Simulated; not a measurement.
# Tb2Mn4, PBE: a self-consistent calculation at fixed positions

Program: an electronic-structure code (development build), plane waves with its own PAW datasets. The cell is a slab in vacuum. It was generated, and needn't be a real material.

## Input

Lengths are in Å, energies in eV and positions fractional. Keys for the starting density, mixing and convergence are left out.

```yaml
crystal:
  lattice:
    - [5.510053, 0.0, 0.0]
    - [2.762198, -4.754093, 0.0]
    - [0.0, 0.0, 20.02758878]
  atoms:
    - { symbol: Tb, position: [0.206091, 0.1982, 0.52222236] }
    - { symbol: Tb, position: [0.502214, 0.47161, 0.57558545] }
    - { symbol: Mn, position: [0.656403, 0.678159, 0.42441455] }
    - { symbol: Mn, position: [0.684444, 0.168012, 0.43313679] }
    - { symbol: Mn, position: [0.873911, 0.783864, 0.54944743] }
    - { symbol: Mn, position: [0.197195, 0.665504, 0.42811693] }
kpoints:
  mp_grid: { grid: [4, 4, 1], shift: [0.0, 0.0, 0.0] }
magnetization:
  spin_polarized: true
scf:
  occupations: { method: fermi_dirac }
hamiltonian:
  pseudopotentials: { kind: paw }
  xc: pbe
efield:
  axis: 3
  dipole_correction: true
basis:
  ecutwfc: 420
```

## Result

- Free energy: -35476.5799 eV per cell, -5912.7633 eV per atom (its zero depends on the PAW datasets)
- Energy extrapolated to zero smearing: -35476.2611 eV per cell
- Valence electrons: 98
- k-points at the start of the run: 10
- Spin: collinear
- Total spin moment of the cell: about -5.3 μB

Electrons near each atom are the smooth valence density's integral over a sphere (radii in Å: Tb 1.40, Mn 1.40). The spheres may overlap, only waves up to 11 Å⁻¹ are summed, and the values aren't ionic charges. The spin moments are the program's own, from other spheres that don't overlap.

| Atom | Electrons | Spin moment, μB |
|---|---|---|
| Tb 1 | 16.81 | -6.01 |
| Tb 2 | 16.79 | -5.91 |
| Mn 3 | 13.97 | -3.82 |
| Mn 4 | 14.04 | 3.63 |
| Mn 5 | 14.04 | 3.67 |
| Mn 6 | 14.05 | 3.57 |

Long-wave Fourier components of the smooth valence density, as its integral over the cell times exp(-iG·r), in electrons:

| h k l | d, Å | Re | Im |
|---|---|---|---|
| 0 0 1 | 20.028 | -89.4 | -3.65 |
| 0 0 2 | 10.014 | 66.4 | 5.87 |
| 0 0 3 | 6.676 | -35.3 | -5.62 |
| 0 0 4 | 5.007 | 4.00 | 2.62 |
| 1 1 0 | 4.771 | 4.75 | 13.5 |
| 1 0 0 | 4.764 | -9.89 | 4.91 |
| 0 1 0 | 4.754 | -12.9 | 6.80 |
| 1 1 1 | 4.641 | -2.74 | -13.1 |
| 1 1 -1 | 4.641 | -2.95 | -11.2 |
| 1 0 1 | 4.635 | 11.3 | -3.58 |
| 1 0 -1 | 4.635 | 4.47 | -3.71 |
| 0 1 1 | 4.626 | 15.5 | -7.63 |
| 0 1 -1 | 4.626 | 5.97 | -2.87 |
| 1 1 2 | 4.307 | -2.57 | 10.7 |

This state isn't known to be the ground state. An open f shell has many self-consistent states, and a run often ends in a higher one.
